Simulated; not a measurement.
# F12Tl2Ti2, PBE +U: a self-consistent calculation at fixed positions

Program: an electronic-structure code (development build), plane waves with its own PAW datasets. The cell is a known structure type with other elements put in, at an estimated volume. It was generated, and needn't be a real material.

## Input

Lengths are in Å, energies in eV and positions fractional. Keys for the starting density, mixing and convergence are left out.

```yaml
crystal:
  lattice:
    - [2.69508597, 4.63877797, 0.0]
    - [7.79126179, -4.63877797, 0.0]
    - [0.06932824, -2.76641833, 4.95387161]
  symmetry: { detect: false, time_reversal: true }
  atoms:
    - { symbol: F, position: [0.05225, 0.19855, 0.7367] }
    - { symbol: F, position: [0.55225, 0.69855, 0.7367] }
    - { symbol: F, position: [0.44775, 0.30145, 0.2633] }
    - { symbol: F, position: [0.94775, 0.80145, 0.2633] }
    - { symbol: F, position: [0.00785, 0.56795, 0.7232] }
    - { symbol: F, position: [0.50785, 0.06795, 0.7232] }
    - { symbol: F, position: [0.49215, 0.93205, 0.2768] }
    - { symbol: F, position: [0.99215, 0.43205, 0.2768] }
    - { symbol: F, position: [0.49435, 0.37005, 0.7376] }
    - { symbol: F, position: [0.99435, 0.87005, 0.7376] }
    - { symbol: F, position: [0.00565, 0.12995, 0.2624] }
    - { symbol: F, position: [0.50565, 0.62995, 0.2624] }
    - { symbol: Tl, position: [0.0, 0.0, 0.0] }
    - { symbol: Tl, position: [0.5, 0.5, 0.0] }
    - { symbol: Ti, position: [0.25, 0.25, 0.5], spin: 1.0 }
    - { symbol: Ti, position: [0.75, 0.75, 0.5], spin: 1.0 }
kpoints:
  mp_grid: { grid: [4, 2, 4], shift: [0.5, 0.5, 0.5] }
magnetization:
  spin_polarized: true
scf:
  occupations: { method: fermi_dirac }
  lower_state_search: standard
hamiltonian:
  pseudopotentials: { kind: paw }
  xc: pbe
  hubbard:
    projectors: all-electron-ortho-atomic
    sites:
      - { species: Ti, l: d, u_eff: 5.27 }
      - { species: F, l: p, u_eff: 0.0 }
    v: [{ species: [Ti, F], l: [d, p], v: 0.49, r_cut: 2.324 }]
basis:
  ecutwfc: 420
```

## Result

- Free energy: -37590.1411 eV per cell, -2349.3838 eV per atom (its zero depends on the PAW datasets)
- Energy extrapolated to zero smearing: -37590.1403 eV per cell
- Valence electrons: 134
- k-points at the start of the run: 16
- Spin: collinear
- Total spin moment of the cell: about 0.0 μB

Electrons near each atom are the smooth valence density's integral over a sphere (radii in Å: F 0.96, Tl 1.40, Ti 1.40). The spheres may overlap, only waves up to 11 Å⁻¹ are summed, and the values aren't ionic charges. The spin moments are the program's own, from other spheres that don't overlap.

| Atom | Electrons | Spin moment, μB |
|---|---|---|
| F 1 | 6.72 | 0.01 |
| F 2 | 6.72 | -0.01 |
| F 3 | 6.72 | 0.01 |
| F 4 | 6.72 | -0.01 |
| F 5 | 6.71 | 0.01 |
| F 6 | 6.71 | -0.01 |
| F 7 | 6.71 | 0.01 |
| F 8 | 6.71 | -0.01 |
| F 9 | 6.72 | 0.00 |
| F 10 | 6.72 | 0.00 |
| F 11 | 6.72 | 0.00 |
| F 12 | 6.72 | 0.00 |
| Tl 13 | 11.18 | 0.00 |
| Tl 14 | 11.18 | 0.00 |
| Ti 15 | 11.44 | 0.69 |
| Ti 16 | 11.44 | -0.69 |

Long-wave Fourier components of the smooth valence density, as its integral over the cell times exp(-iG·r), in electrons:

| h k l | d, Å | Re | Im |
|---|---|---|---|
| 0 0 1 | 4.954 | -7.86 | 0.00 |
| 1 1 0 | 4.451 | -5.54 | 0.00 |
| 0 2 0 | 4.351 | -4.64 | 0.00 |
| 1 -1 -1 | 4.339 | -5.18 | 0.00 |
| 1 -1 0 | 4.050 | 43.8 | 0.00 |
| 0 2 1 | 3.849 | 40.8 | 0.00 |
| 1 1 -1 | 3.816 | 40.5 | 0.00 |
| 1 1 1 | 2.965 | 25.3 | 0.00 |
| 0 2 -1 | 2.891 | 18.7 | 0.00 |
| 1 -1 -2 | 2.809 | 19.5 | 0.00 |
| 2 0 -1 | 2.676 | 5.89 | 0.00 |
| 1 -3 -1 | 2.643 | -8.93 | 0.00 |
| 1 3 0 | 2.621 | -8.20 | 0.00 |
| 1 -1 1 | 2.579 | 5.35 | 0.00 |

This state isn't known to be the ground state.
